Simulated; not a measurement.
# SrFeO2ScNi2Si2, a composed functional: a self-consistent calculation at fixed positions

Program: an electronic-structure code (development build), plane waves with its own PAW datasets. The cell is a stack of two films. It was generated, and needn't be a real material.

## Input

Lengths are in Å, energies in eV and positions fractional. Keys for the starting density, mixing and convergence are left out.

```yaml
crystal:
  lattice:
    - [3.705347, -0.156741, 0.058028]
    - [0.167988, -3.839978, -0.005402]
    - [0.15421, 0.013394, 9.184479]
  atoms:
    - { symbol: Sr, position: [0.879937, 0.595741, 0.101096] }
    - { symbol: Fe, position: [0.349268, 0.11592, 0.321859] }
    - { symbol: O, position: [0.40559, 0.127926, 0.10162] }
    - { symbol: O, position: [0.369387, 0.581294, 0.306757] }
    - { symbol: Sc, position: [0.71322, 0.229931, 0.528505] }
    - { symbol: Ni, position: [0.201408, 0.253954, 0.779223] }
    - { symbol: Ni, position: [0.705314, 0.747798, 0.783828] }
    - { symbol: Si, position: [0.204571, 0.755433, 0.650187] }
    - { symbol: Si, position: [0.713349, 0.244943, 0.898909] }
kpoints:
  mp_grid: { grid: [5, 5, 2], shift: [0.0, 0.5, 0.5] }
magnetization:
  spin_polarized: false
scf:
  occupations: { method: fermi_dirac }
  lower_state_search: "off"
hamiltonian:
  pseudopotentials: { kind: paw }
  xc:
    exchange: { pbe: { weight: 1.0, kappa: 1.016, mu: 0.1134 } }
    correlation: lda
basis:
  ecutwfc: 420
```

## Result

- Free energy: -24169.9708 eV per cell, -2685.5523 eV per atom (its zero depends on the PAW datasets)
- Energy extrapolated to zero smearing: -24169.8474 eV per cell
- Valence electrons: 93
- k-points at the start of the run: 25
- Spin: not polarised

Electrons near each atom are the smooth valence density's integral over a sphere (radii in Å: Sr 1.40, Fe 1.40, O 0.95, Sc 1.40, Ni 1.38, Si 1.40). The spheres may overlap, only waves up to 11 Å⁻¹ are summed, and the values aren't ionic charges.

| Atom | Electrons |
|---|---|
| Sr 1 | 8.25 |
| Fe 2 | 16.13 |
| O 3 | 5.60 |
| O 4 | 5.63 |
| Sc 5 | 9.60 |
| Ni 6 | 18.34 |
| Ni 7 | 18.34 |
| Si 8 | 3.85 |
| Si 9 | 4.16 |

Long-wave Fourier components of the smooth valence density, as its integral over the cell times exp(-iG·r), in electrons:

| h k l | d, Å | Re | Im |
|---|---|---|---|
| 0 0 1 | 9.181 | 0.78 | 12.8 |
| 0 0 2 | 4.590 | -30.3 | 11.8 |
| 0 1 0 | 3.829 | 4.34 | -13.9 |
| 1 0 0 | 3.693 | -11.9 | -5.45 |
| 0 1 -1 | 3.541 | -0.17 | 11.7 |
| 0 1 1 | 3.528 | -9.06 | 3.75 |
| 1 0 1 | 3.466 | -7.32 | 12.0 |
| 1 0 -1 | 3.389 | 17.7 | -7.64 |
| 0 0 3 | 3.060 | -8.06 | -22.2 |
| 0 1 -2 | 2.948 | -4.27 | -7.62 |
| 0 1 2 | 2.933 | 1.80 | 1.07 |
| 1 0 2 | 2.925 | 13.7 | 7.76 |
| 1 0 -2 | 2.833 | -4.94 | 20.7 |
| 1 1 0 | 2.781 | -33.0 | -5.78 |

This state isn't known to be the ground state.
